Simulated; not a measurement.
# Ag2AsKO4, PBEsol: a self-consistent calculation at fixed positions

Program: an electronic-structure code (development build), plane waves with its own PAW datasets. The cell is disordered. It was generated, and needn't be a real material.

## Input

Lengths are in Å, energies in eV and positions fractional. Keys for the starting density, mixing and convergence are left out.

```yaml
crystal:
  lattice:
    - [4.968389, -0.64591, -0.298364]
    - [0.099384, 5.298589, -0.173924]
    - [1.24247, -0.469873, 5.186432]
  atoms:
    - { symbol: Ag, position: [0.64202, 0.222191, 0.638517] }
    - { symbol: Ag, position: [0.727943, 0.008465, 0.09213] }
    - { symbol: As, position: [0.651711, 0.513423, 0.245307] }
    - { symbol: K, position: [0.138384, 0.841668, 0.44948] }
    - { symbol: O, position: [0.334951, 0.282181, 0.053746] }
    - { symbol: O, position: [0.816211, 0.608147, 0.85083] }
    - { symbol: O, position: [0.402927, 0.629222, 0.981168] }
    - { symbol: O, position: [0.574048, 0.729227, 0.662002] }
kpoints:
  mp_grid: { grid: [4, 4, 4], shift: [0.0, 0.5, 0.5] }
magnetization:
  spin_polarized: false
scf:
  occupations: { method: fermi_dirac, width: 0.1173 }
  lower_state_search: "off"
hamiltonian:
  pseudopotentials: { kind: paw }
  xc: pbesol
basis:
  ecutwfc: 420
```

## Result

- Free energy: -23603.6088 eV per cell, -2950.4511 eV per atom (its zero depends on the PAW datasets)
- Energy extrapolated to zero smearing: -23603.5023 eV per cell
- Valence electrons: 86
- k-points at the start of the run: 32
- Spin: not polarised

Electrons near each atom are the smooth valence density's integral over a sphere (radii in Å: Ag 1.40, As 1.40, K 1.40, O 0.95). The spheres may overlap, only waves up to 11 Å⁻¹ are summed, and the values aren't ionic charges.

| Atom | Electrons |
|---|---|
| Ag 1 | 17.90 |
| Ag 2 | 17.91 |
| As 3 | 13.77 |
| K 4 | 7.88 |
| O 5 | 5.33 |
| O 6 | 5.38 |
| O 7 | 5.32 |
| O 8 | 5.34 |

Long-wave Fourier components of the smooth valence density, as its integral over the cell times exp(-iG·r), in electrons:

| h k l | d, Å | Re | Im |
|---|---|---|---|
| 0 1 0 | 5.246 | 0.61 | -2.53 |
| 0 0 1 | 5.238 | 7.65 | -3.57 |
| 1 0 0 | 4.914 | -24.7 | 32.9 |
| 1 0 1 | 3.941 | -2.02 | 1.75 |
| 0 1 -1 | 3.902 | -3.56 | 1.58 |
| 1 -1 0 | 3.757 | -0.67 | -4.57 |
| 0 1 1 | 3.538 | 4.81 | 2.37 |
| 1 1 0 | 3.437 | 14.2 | 11.2 |
| 1 -1 1 | 3.396 | 13.4 | 6.29 |
| 1 0 -1 | 3.309 | -2.60 | 5.54 |
| 1 1 1 | 2.952 | -13.8 | 3.90 |
| 1 1 -1 | 2.801 | -8.08 | 8.46 |
| 1 -1 -1 | 2.797 | 8.30 | 27.0 |
| 0 2 0 | 2.623 | 0.76 | -9.75 |

This state isn't known to be the ground state.
